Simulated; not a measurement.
# O3PbTi, a composed functional: a self-consistent calculation at fixed positions

Program: an electronic-structure code (development build), plane waves with its own PAW datasets. The cell matches entry 1521255 of the Crystallography Open Database, at 1.000 times its volume per atom.

## Input

Lengths are in Å, energies in eV and positions fractional. Keys for the starting density, mixing and convergence are left out.

```yaml
crystal:
  lattice:
    - [3.9039, 0.0, 0.0]
    - [0.0, 3.9039, 0.0]
    - [0.0, 0.0, 4.1348]
  atoms:
    - { symbol: O, position: [0.5, 0.0, 0.613] }
    - { symbol: O, position: [0.0, 0.5, 0.613] }
    - { symbol: O, position: [0.5, 0.5, 0.1339] }
    - { symbol: Pb, position: [0.0, 0.0, 0.0] }
    - { symbol: Ti, position: [0.5, 0.5, 0.5281] }
kpoints:
  mp_grid: { grid: [3, 3, 3], shift: [0, 0, 0] }
magnetization:
  spin_polarized: false
scf:
  occupations: { method: fermi_dirac, width: 0.0103 }
hamiltonian:
  pseudopotentials: { kind: paw }
  xc: { exchange: pbe, correlation: pbe, exx: { coeff: 0.324 } }
basis:
  ecutwfc: 420
```

## Result

The hybrid ran on the mesh above. Its free energy and density were then corrected to a 5×5×4 mesh, by adding the change that a PBE run showed between the two meshes.

- Free energy: -16112.2920 eV per cell, -3222.4584 eV per atom (its zero depends on the PAW datasets)
- Valence electrons: 44
- k-points at the start of the run: 6
- Spin: not polarised

Electrons near each atom are the smooth valence density's integral over a sphere (radii in Å: O 0.95, Pb 1.40, Ti 1.40). The spheres may overlap, only waves up to 11 Å⁻¹ are summed, and the values aren't ionic charges.

| Atom | Electrons |
|---|---|
| O 1 | 5.77 |
| O 2 | 5.77 |
| O 3 | 5.86 |
| Pb 4 | 11.79 |
| Ti 5 | 12.43 |

Long-wave Fourier components of the smooth valence density, as its integral over the cell times exp(-iG·r), in electrons:

| h k l | d, Å | Re | Im |
|---|---|---|---|
| 0 0 1 | 4.135 | -3.50 | 4.42 |
| 0 1 0 | 3.904 | -4.30 | 0.00 |
| 1 0 0 | 3.904 | -4.30 | 0.00 |
| 0 1 1 | 2.839 | 10.8 | 2.05 |
| 0 1 -1 | 2.839 | 10.8 | -2.05 |
| 1 0 1 | 2.839 | 10.8 | 2.05 |
| 1 0 -1 | 2.839 | 10.8 | -2.05 |
| 1 1 0 | 2.760 | 9.15 | 0.00 |
| 1 -1 0 | 2.760 | 9.15 | 0.00 |
| 1 1 1 | 2.296 | 7.81 | -6.54 |
| 1 1 -1 | 2.296 | 7.81 | 6.54 |
| 1 -1 1 | 2.296 | 7.81 | -6.54 |
| 1 -1 -1 | 2.296 | 7.81 | 6.54 |
| 0 0 2 | 2.067 | 9.72 | -11.2 |

This state isn't known to be the ground state.
